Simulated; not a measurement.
# Au2NaI, a composed functional: a self-consistent calculation at fixed positions

Program: an electronic-structure code (development build), plane waves with its own PAW datasets. The cell is a known structure type with other elements put in, then strained and with its atoms displaced. It was generated, and needn't be a real material.

## Input

Lengths are in Å, energies in eV and positions fractional. Keys for the starting density, mixing and convergence are left out.

```yaml
crystal:
  lattice:
    - [1.907755, 3.293331, -0.000464]
    - [-1.935087, 3.309111, 0.010586]
    - [-0.009032, -2.191219, 6.219806]
  atoms:
    - { symbol: Au, position: [0.195462, 0.347993, 0.763595] }
    - { symbol: Au, position: [0.754778, 0.720055, 0.255835] }
    - { symbol: Na, position: [0.367309, 0.60876, 0.479178] }
    - { symbol: I, position: [0.026098, 0.978258, 0.020565] }
kpoints:
  mp_grid: { grid: [6, 6, 3], shift: [0.5, 0.5, 0.5] }
magnetization:
  spin_polarized: false
scf:
  occupations: { method: fermi_dirac, width: 0.0919 }
  lower_state_search: "off"
hamiltonian:
  pseudopotentials: { kind: paw }
  xc: { exchange: slater, correlation: lda }
basis:
  ecutwfc: 420
```

## Result

- Free energy: -34549.6149 eV per cell, -8637.4037 eV per atom (its zero depends on the PAW datasets)
- Energy extrapolated to zero smearing: -34549.5974 eV per cell
- Valence electrons: 64
- k-points at the start of the run: 54
- Spin: not polarised

Electrons near each atom are the smooth valence density's integral over a sphere (radii in Å: Au 1.40, Na 1.40, I 1.40). The spheres may overlap, only waves up to 11 Å⁻¹ are summed, and the values aren't ionic charges.

| Atom | Electrons |
|---|---|
| Au 1 | 18.01 |
| Au 2 | 18.10 |
| Na 3 | 8.86 |
| I 4 | 15.40 |

Long-wave Fourier components of the smooth valence density, as its integral over the cell times exp(-iG·r), in electrons:

| h k l | d, Å | Re | Im |
|---|---|---|---|
| 0 0 1 | 6.223 | 7.24 | -3.00 |
| 0 1 0 | 3.285 | -4.33 | 7.93 |
| 1 0 0 | 3.257 | 10.6 | -6.08 |
| 1 1 -1 | 3.249 | 8.60 | 0.96 |
| 0 1 -1 | 3.132 | -7.64 | 1.26 |
| 1 0 -1 | 3.123 | -7.65 | -1.12 |
| 1 1 0 | 3.115 | -6.60 | 2.11 |
| 0 0 2 | 3.111 | -7.40 | 2.05 |
| 0 1 1 | 2.721 | 33.4 | -8.59 |
| 1 0 1 | 2.695 | 33.1 | 4.52 |
| 1 1 -2 | 2.691 | 35.9 | 2.72 |
| 1 0 -2 | 2.481 | -1.10 | -3.74 |
| 0 1 -2 | 2.478 | 10.8 | 7.52 |
| 1 1 1 | 2.477 | -2.13 | -2.44 |

This state isn't known to be the ground state.
